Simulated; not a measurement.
# Cl6Cs2Hg2, r2SCAN with spin-orbit coupling: a self-consistent calculation at fixed positions

Program: an electronic-structure code (development build), plane waves with its own PAW datasets. The cell is a known structure type with other elements put in, then strained and with its atoms displaced. It was generated, and needn't be a real material.

## Input

Lengths are in Å, energies in eV and positions fractional. Keys for the starting density, mixing and convergence are left out.

```yaml
crystal:
  lattice:
    - [0.278834, 7.340668, 0.017409]
    - [7.36204, 0.278834, -0.054489]
    - [3.861268, 3.796706, -5.782283]
  atoms:
    - { symbol: Cl, position: [0.186118, 0.181745, 0.023386] }
    - { symbol: Cl, position: [0.195112, 0.794544, 0.990199] }
    - { symbol: Cl, position: [0.81707, 0.788636, 0.006742] }
    - { symbol: Cl, position: [0.757629, 0.238074, 0.998764] }
    - { symbol: Cs, position: [0.730411, 0.261154, 0.520059] }
    - { symbol: Cs, position: [0.219403, 0.778157, 0.497396] }
    - { symbol: Hg, position: [0.495514, 0.489987, 0.005964] }
    - { symbol: Hg, position: [0.007768, 0.005168, 0.015605] }
    - { symbol: Cl, position: [0.294565, 0.313191, 0.416271] }
    - { symbol: Cl, position: [0.733493, 0.699713, 0.563882] }
kpoints:
  mp_grid: { grid: [3, 3, 3], shift: [0.5, 0.0, 0.5] }
magnetization:
  noncollinear: true
  spin_orbit: true
scf:
  occupations: { method: fermi_dirac }
hamiltonian:
  pseudopotentials: { kind: paw_fr }
  xc: r2scan
basis:
  ecutwfc: 500
```

## Result

- Free energy: -45459.1206 eV per cell, -4545.9121 eV per atom (its zero depends on the PAW datasets)
- Energy extrapolated to zero smearing: -45459.1170 eV per cell
- Valence electrons: 100
- k-points at the start of the run: 14
- Spin: spinor wavefunctions, with every site's spin moment under 0.01 μB

Electrons near each atom are the smooth valence density's integral over a sphere (radii in Å: Cl 1.28, Cs 1.40, Hg 1.40). The spheres may overlap, only waves up to 11 Å⁻¹ are summed, and the values aren't ionic charges.

| Atom | Electrons |
|---|---|
| Cl 1 | 6.79 |
| Cl 2 | 6.68 |
| Cl 3 | 6.37 |
| Cl 4 | 6.30 |
| Cs 5 | 6.67 |
| Cs 6 | 6.67 |
| Hg 7 | 18.50 |
| Hg 8 | 19.67 |
| Cl 9 | 6.25 |
| Cl 10 | 6.21 |

Long-wave Fourier components of the smooth valence density, as its integral over the cell times exp(-iG·r), in electrons:

| h k l | d, Å | Re | Im |
|---|---|---|---|
| 0 1 1 | 6.237 | 3.92 | -2.91 |
| 1 0 0 | 6.197 | 5.22 | -0.71 |
| 1 0 1 | 6.167 | 1.94 | -2.38 |
| 0 1 0 | 6.154 | 2.51 | -1.37 |
| 0 0 1 | 5.763 | 34.6 | -2.99 |
| 1 1 1 | 5.395 | 35.4 | -1.56 |
| 1 -1 0 | 5.001 | 33.7 | -8.22 |
| 1 1 2 | 3.952 | 31.2 | -2.57 |
| 1 1 0 | 3.925 | 33.1 | 1.34 |
| 1 -1 -1 | 3.803 | 29.2 | 3.20 |
| 1 -1 1 | 3.752 | 30.5 | -5.02 |
| 0 2 1 | 3.673 | 29.3 | -2.91 |
| 2 0 1 | 3.662 | 30.9 | -3.29 |
| 0 1 2 | 3.425 | 6.38 | -2.59 |

This state isn't known to be the ground state.
